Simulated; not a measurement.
# InAu2Pr, revPBE: a self-consistent calculation at fixed positions

Program: an electronic-structure code (development build), plane waves with its own PAW datasets. The cell matches entry 1510426 of the Crystallography Open Database, at 0.974 times its volume per atom.

## Input

Lengths are in Å, energies in eV and positions fractional. Keys for the starting density, mixing and convergence are left out.

```yaml
crystal:
  lattice:
    - [0.0, 3.49601475, 3.49601475]
    - [3.49601475, 0.0, 3.49601475]
    - [3.49601475, 3.49601475, 0.0]
  atoms:
    - { symbol: In, position: [0.0, 0.0, 0.0] }
    - { symbol: Au, position: [0.25, 0.25, 0.25] }
    - { symbol: Au, position: [0.75, 0.75, 0.75] }
    - { symbol: Pr, position: [0.5, 0.5, 0.5] }
kpoints:
  mp_grid: { grid: [5, 5, 5], shift: [0.0, 0.0, 0.0] }
magnetization:
  spin_polarized: false
scf:
  occupations: { method: fermi_dirac }
  lower_state_search: "off"
hamiltonian:
  pseudopotentials: { kind: paw }
  xc: revpbe
basis:
  ecutwfc: 420
```

## Result

- Free energy: -38866.3129 eV per cell, -9716.5782 eV per atom (its zero depends on the PAW datasets)
- Energy extrapolated to zero smearing: -38866.1037 eV per cell
- Valence electrons: 64
- k-points at the start of the run: 10
- Spin: not polarised

Electrons near each atom are the smooth valence density's integral over a sphere (radii in Å: In 1.40, Au 1.40, Pr 1.40). The spheres may overlap, only waves up to 11 Å⁻¹ are summed, and the values aren't ionic charges.

| Atom | Electrons |
|---|---|
| In 1 | 11.46 |
| Au 2 | 17.91 |
| Au 3 | 17.91 |
| Pr 4 | 10.49 |

Long-wave Fourier components of the smooth valence density, as the integral over the cell of the density times exp(-iG·r), in electrons:

| h k l | d, Å | Re | Im |
|---|---|---|---|
| 1 1 1 | 4.037 | 1.50 | 0.00 |
| 0 0 1 | 4.037 | 1.50 | 0.00 |
| 0 1 0 | 4.037 | 1.50 | 0.00 |
| 1 0 0 | 4.037 | 1.50 | 0.00 |
| 0 1 1 | 3.496 | -11.1 | 0.00 |
| 1 0 1 | 3.496 | -11.1 | 0.00 |
| 1 1 0 | 3.496 | -11.1 | 0.00 |
| 1 2 1 | 2.472 | 29.3 | 0.00 |
| 2 1 1 | 2.472 | 29.3 | 0.00 |
| 1 1 2 | 2.472 | 29.3 | 0.00 |
| 1 -1 0 | 2.472 | 29.3 | 0.00 |
| 0 1 -1 | 2.472 | 29.3 | 0.00 |
| 1 0 -1 | 2.472 | 29.3 | 0.00 |
| 1 2 2 | 2.108 | 2.32 | 0.00 |

This state isn't known to be the ground state. Spin polarisation was switched off, and a magnetic state may lie much lower.
